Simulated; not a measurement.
# B2Ru3Y, a composed functional: a self-consistent calculation at fixed positions

Program: an electronic-structure code (development build), plane waves with its own PAW datasets. The cell is a known structure type with other elements put in, then strained and with its atoms displaced. It was generated, and needn't be a real material.

## Input

Lengths are in Å, energies in eV and positions fractional. Keys for the starting density, mixing and convergence are left out.

```yaml
crystal:
  lattice:
    - [2.618778, 4.5508, -0.137342]
    - [-2.606916, 4.543951, -0.015436]
    - [-0.065379, -0.047306, 2.921074]
  atoms:
    - { symbol: B, position: [0.329268, 0.333937, 0.020558] }
    - { symbol: B, position: [0.661888, 0.678533, 0.989693] }
    - { symbol: Ru, position: [0.512277, 0.476996, 0.471587] }
    - { symbol: Ru, position: [0.499813, 0.002195, 0.497386] }
    - { symbol: Ru, position: [0.003329, 0.48447, 0.503759] }
    - { symbol: "Y", position: [0.005243, 0.001522, 0.989947] }
kpoints:
  mp_grid: { grid: [4, 4, 6], shift: [0.0, 0.0, 0.0] }
magnetization:
  spin_polarized: false
scf:
  occupations: { method: fermi_dirac }
  lower_state_search: "off"
hamiltonian:
  pseudopotentials: { kind: paw }
  xc: { exchange: rpw86, correlation: vwn5 }
basis:
  ecutwfc: 420
```

## Result

- Free energy: -22167.9496 eV per cell, -3694.6583 eV per atom (its zero depends on the PAW datasets)
- Energy extrapolated to zero smearing: -22167.8978 eV per cell
- Valence electrons: 65
- k-points at the start of the run: 52
- Spin: not polarised

Electrons near each atom are the smooth valence density's integral over a sphere (radii in Å: B 1.15, Ru 1.40, Y 1.40). The spheres may overlap, only waves up to 11 Å⁻¹ are summed, and the values aren't ionic charges.

| Atom | Electrons |
|---|---|
| B 1 | 3.75 |
| B 2 | 3.53 |
| Ru 3 | 15.95 |
| Ru 4 | 16.03 |
| Ru 5 | 15.96 |
| Y 6 | 9.23 |

Long-wave Fourier components of the smooth valence density, as the integral over the cell of the density times exp(-iG·r), in electrons:

| h k l | d, Å | Re | Im |
|---|---|---|---|
| 1 1 0 | 4.545 | -7.33 | -0.26 |
| 1 0 0 | 4.531 | -7.17 | 0.38 |
| 0 1 0 | 4.525 | -6.88 | -3.25 |
| 0 0 1 | 2.918 | -20.3 | -1.40 |
| 2 1 0 | 2.623 | -1.86 | -0.80 |
| 1 2 0 | 2.619 | -1.81 | -0.49 |
| 1 -1 0 | 2.611 | -2.01 | -0.90 |
| 1 0 -1 | 2.518 | 11.2 | -2.70 |
| 1 1 -1 | 2.493 | 10.8 | 1.01 |
| 0 1 1 | 2.478 | 10.4 | 3.42 |
| 0 1 -1 | 2.427 | 10.9 | 0.61 |
| 1 1 1 | 2.419 | 11.0 | -1.32 |
| 1 0 1 | 2.393 | 10.3 | 1.38 |
| 2 2 0 | 2.273 | 23.8 | 1.57 |

This state isn't known to be the ground state.
